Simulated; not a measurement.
# Rh2Sn8Mg2, PBE: a self-consistent calculation at fixed positions

Program: an electronic-structure code (development build), plane waves with its own PAW datasets. The cell is a known structure type with other elements put in, then strained and with its atoms displaced. It was generated, and needn't be a real material.

## Input

Lengths are in Å, energies in eV and positions fractional. Keys for the starting density, mixing and convergence are left out.

```yaml
crystal:
  lattice:
    - [-0.107525, 6.725217, 0.124776]
    - [6.767552, -0.107525, -0.080386]
    - [3.39662, 3.205458, -5.517854]
  atoms:
    - { symbol: Rh, position: [0.247006, 0.249316, 0.504878] }
    - { symbol: Rh, position: [0.75522, 0.760064, 0.49679] }
    - { symbol: Sn, position: [0.702198, 0.514813, 0.285507] }
    - { symbol: Sn, position: [0.515048, 0.003725, 0.284087] }
    - { symbol: Sn, position: [0.018764, 0.208689, 0.280033] }
    - { symbol: Sn, position: [0.206429, 0.70626, 0.279481] }
    - { symbol: Sn, position: [0.789536, 0.291769, 0.72071] }
    - { symbol: Sn, position: [0.980049, 0.795467, 0.728923] }
    - { symbol: Sn, position: [0.484291, 0.987917, 0.719222] }
    - { symbol: Sn, position: [0.294215, 0.487337, 0.72298] }
    - { symbol: Mg, position: [0.006265, 0.995176, 0.99736] }
    - { symbol: Mg, position: [0.501894, 0.501714, 0.994079] }
kpoints:
  mp_grid: { grid: [3, 3, 3], shift: [0.5, 0.5, 0.5] }
magnetization:
  spin_polarized: false
scf:
  occupations: { method: gaussian, width: 0.0362 }
  lower_state_search: "off"
hamiltonian:
  pseudopotentials: { kind: paw }
  xc: pbe
basis:
  ecutwfc: 420
```

## Result

- Free energy: -64849.3722 eV per cell, -5404.1144 eV per atom (its zero depends on the PAW datasets)
- Energy extrapolated to zero smearing: -64849.3706 eV per cell
- Valence electrons: 166
- k-points at the start of the run: 14
- Spin: not polarised

Electrons near each atom are the smooth valence density's integral over a sphere (radii in Å: Rh 1.40, Sn 1.40, Mg 1.40). The spheres may overlap, only waves up to 11 Å⁻¹ are summed, and the values aren't ionic charges.

| Atom | Electrons |
|---|---|
| Rh 1 | 16.35 |
| Rh 2 | 16.36 |
| Sn 3 | 12.32 |
| Sn 4 | 12.32 |
| Sn 5 | 12.33 |
| Sn 6 | 12.32 |
| Sn 7 | 12.31 |
| Sn 8 | 12.33 |
| Sn 9 | 12.33 |
| Sn 10 | 12.33 |
| Mg 11 | 9.11 |
| Mg 12 | 9.08 |

Long-wave Fourier components of the smooth valence density, as its integral over the cell times exp(-iG·r), in electrons:

| h k l | d, Å | Re | Im |
|---|---|---|---|
| 1 0 0 | 5.840 | 0.09 | -0.21 |
| 0 1 1 | 5.832 | 0.47 | 0.97 |
| 0 1 0 | 5.714 | 1.13 | 0.99 |
| 1 0 1 | 5.653 | 0.39 | -0.96 |
| 0 0 1 | 5.536 | -29.2 | 0.90 |
| 1 -1 0 | 4.843 | 17.6 | 0.71 |
| 1 1 1 | 4.694 | 15.9 | 0.59 |
| 1 -1 -1 | 3.725 | -5.78 | -1.81 |
| 1 1 0 | 3.597 | -4.99 | 0.43 |
| 1 -1 1 | 3.570 | -3.55 | -0.71 |
| 1 1 2 | 3.563 | -5.06 | 1.16 |
| 0 2 1 | 3.382 | 13.8 | -0.49 |
| 2 0 1 | 3.360 | 11.9 | -0.74 |
| 1 0 -1 | 3.286 | 0.34 | -0.42 |

This state isn't known to be the ground state.
